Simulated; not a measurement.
# BaB2O5Cu, PBEsol +U: a self-consistent calculation at fixed positions

Program: an electronic-structure code (development build), plane waves with its own PAW datasets. The cell is strained, with displaced atoms. It was generated, and needn't be a real material.

## Input

Lengths are in Å, energies in eV and positions fractional. Keys for the starting density, mixing and convergence are left out.

```yaml
crystal:
  lattice:
    - [3.300223, 4.594497, -0.009532]
    - [3.243545, -4.554392, -0.008246]
    - [0.439403, 0.00318, -3.96554]
  atoms:
    - { symbol: Ba, position: [0.003177, 0.997656, 0.001583] }
    - { symbol: B, position: [0.495559, 0.877201, 0.589853] }
    - { symbol: B, position: [0.127278, 0.50935, 0.396718] }
    - { symbol: O, position: [0.243745, 0.755732, 0.50853] }
    - { symbol: O, position: [0.537469, 0.08135, 0.764756] }
    - { symbol: O, position: [0.917038, 0.459295, 0.245537] }
    - { symbol: O, position: [0.661567, 0.763141, 0.547498] }
    - { symbol: O, position: [0.235279, 0.32957, 0.4635] }
    - { symbol: Cu, position: [0.589077, 0.405777, 0.497554] }
kpoints:
  mp_grid: { grid: [4, 4, 5], shift: [0.0, 0.0, 0.0] }
magnetization:
  spin_polarized: true
scf:
  occupations: { method: fermi_dirac, width: 0.021 }
hamiltonian:
  pseudopotentials: { kind: paw }
  xc: pbesol
  hubbard:
    projectors: atomic
    sites: [{ species: Cu, l: d, u_eff: 3.77 }]
    double_counting: amf
basis:
  ecutwfc: 420
```

## Result

- Free energy: -15568.4056 eV per cell, -1729.8228 eV per atom (its zero depends on the PAW datasets)
- Energy extrapolated to zero smearing: -15568.4056 eV per cell
- Valence electrons: 65
- k-points at the start of the run: 42
- Spin: collinear
- Total spin moment of the cell: about 1.0 μB

Electrons near each atom are the smooth valence density's integral over a sphere (radii in Å: Ba 1.40, B 1.15, O 0.95, Cu 1.40). The spheres may overlap, only waves up to 11 Å⁻¹ are summed, and the values aren't ionic charges. The spin moments are the program's own, from other spheres that don't overlap.

| Atom | Electrons | Spin moment, μB |
|---|---|---|
| Ba 1 | 7.34 | 0.00 |
| B 2 | 5.63 | 0.00 |
| B 3 | 5.44 | 0.00 |
| O 4 | 5.95 | 0.00 |
| O 5 | 5.86 | 0.04 |
| O 6 | 5.87 | 0.04 |
| O 7 | 5.93 | 0.05 |
| O 8 | 5.88 | 0.05 |
| Cu 9 | 18.92 | 0.70 |

Eigenvalues of the Hubbard occupation matrices (spin up; spin down):

- Cu 9 3d: 0.99 0.99 0.99 0.99 1.00; 0.41 0.99 0.99 0.99 1.00

Long-wave Fourier components of the smooth valence density, as the integral over the cell of the density times exp(-iG·r), in electrons:

| h k l | d, Å | Re | Im |
|---|---|---|---|
| 1 0 0 | 5.330 | -11.1 | 5.10 |
| 0 1 0 | 5.269 | -10.5 | -5.79 |
| 1 -1 0 | 4.574 | 2.95 | -9.85 |
| 0 0 1 | 3.964 | -28.0 | 0.21 |
| 1 0 1 | 3.332 | 17.5 | -12.4 |
| 0 1 1 | 3.317 | 16.6 | 13.0 |
| 1 1 0 | 3.251 | 6.31 | 0.14 |
| 1 0 -1 | 3.049 | 18.7 | 8.68 |
| 0 1 -1 | 3.038 | 19.6 | -8.28 |
| 1 -1 1 | 2.996 | -4.57 | 6.76 |
| 1 -1 -1 | 2.995 | -3.92 | 6.90 |
| 2 -1 0 | 2.774 | 5.04 | 13.5 |
| 1 -2 0 | 2.748 | 5.75 | 13.8 |
| 1 1 1 | 2.666 | -11.2 | -0.36 |

This state isn't known to be the ground state.
